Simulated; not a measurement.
# Mg2In4S8, a composed functional: a self-consistent calculation at fixed positions

Program: an electronic-structure code (development build), plane waves with its own PAW datasets. The cell is a slab in vacuum. It was generated, and needn't be a real material.

## Input

Lengths are in Å, energies in eV and positions fractional. Keys for the starting density, mixing and convergence are left out.

```yaml
crystal:
  lattice:
    - [7.362977, 0.0, 0.0]
    - [-3.659776, 6.430575, 0.0]
    - [0.0, 0.0, 21.85923696]
  atoms:
    - { symbol: Mg, position: [0.180175, 0.835789, 0.49200583] }
    - { symbol: Mg, position: [0.497543, 0.487516, 0.5675994] }
    - { symbol: In, position: [0.647691, 0.844229, 0.39338337] }
    - { symbol: In, position: [0.147558, 0.344635, 0.39126418] }
    - { symbol: In, position: [0.854498, 0.175307, 0.53053862] }
    - { symbol: In, position: [0.676406, 0.346194, 0.38885163] }
    - { symbol: S, position: [0.690834, 0.855556, 0.60035462] }
    - { symbol: S, position: [0.534618, 0.025951, 0.45735611] }
    - { symbol: S, position: [0.511896, 0.509212, 0.45498611] }
    - { symbol: S, position: [0.001919, 0.015199, 0.4583586] }
    - { symbol: S, position: [0.169786, 0.344732, 0.60372113] }
    - { symbol: S, position: [0.99574, 0.467097, 0.46030536] }
    - { symbol: S, position: [0.701212, 0.309159, 0.60343151] }
    - { symbol: S, position: [0.203189, 0.854198, 0.61114837] }
kpoints:
  mp_grid: { grid: [3, 3, 1], shift: [0.0, 0.5, 0.0] }
magnetization:
  spin_polarized: false
scf:
  occupations: { method: fermi_dirac }
  lower_state_search: "off"
hamiltonian:
  pseudopotentials: { kind: paw }
  xc: { exchange: b88, correlation: lyp }
efield:
  axis: 3
  dipole_correction: true
basis:
  ecutwfc: 420
```

## Result

- Free energy: -33563.5450 eV per cell, -2397.3961 eV per atom (its zero depends on the PAW datasets)
- Energy extrapolated to zero smearing: -33563.2991 eV per cell
- Valence electrons: 120
- k-points at the start of the run: 5
- Spin: not polarised

Electrons near each atom are the smooth valence density's integral over a sphere (radii in Å: Mg 1.40, In 1.40, S 1.32). The spheres may overlap, only waves up to 11 Å⁻¹ are summed, and the values aren't ionic charges.

| Atom | Electrons |
|---|---|
| Mg 1 | 9.06 |
| Mg 2 | 9.17 |
| In 3 | 11.49 |
| In 4 | 11.51 |
| In 5 | 11.65 |
| In 6 | 11.46 |
| S 7 | 5.08 |
| S 8 | 5.52 |
| S 9 | 5.38 |
| S 10 | 5.43 |
| S 11 | 5.15 |
| S 12 | 5.59 |
| S 13 | 5.11 |
| S 14 | 4.84 |

Long-wave Fourier components of the smooth valence density, as its integral over the cell times exp(-iG·r), in electrons:

| h k l | d, Å | Re | Im |
|---|---|---|---|
| 0 0 1 | 21.859 | -103 | -9.91 |
| 0 0 2 | 10.930 | 59.7 | 14.9 |
| 0 0 3 | 7.286 | -11.8 | -12.9 |
| 0 1 0 | 6.431 | -4.14 | -15.3 |
| 1 0 0 | 6.399 | -2.62 | 12.5 |
| 1 -1 0 | 6.381 | -0.81 | 16.6 |
| 0 1 1 | 6.169 | -1.25 | 14.6 |
| 0 1 -1 | 6.169 | 5.73 | 10.2 |
| 1 0 1 | 6.141 | 5.81 | -8.86 |
| 1 0 -1 | 6.141 | -3.80 | -11.2 |
| 1 -1 1 | 6.125 | 5.75 | -13.3 |
| 1 -1 -1 | 6.125 | -3.09 | -14.1 |
| 0 1 2 | 5.542 | 6.64 | -7.62 |
| 0 1 -2 | 5.542 | -1.51 | -2.89 |

This state isn't known to be the ground state.
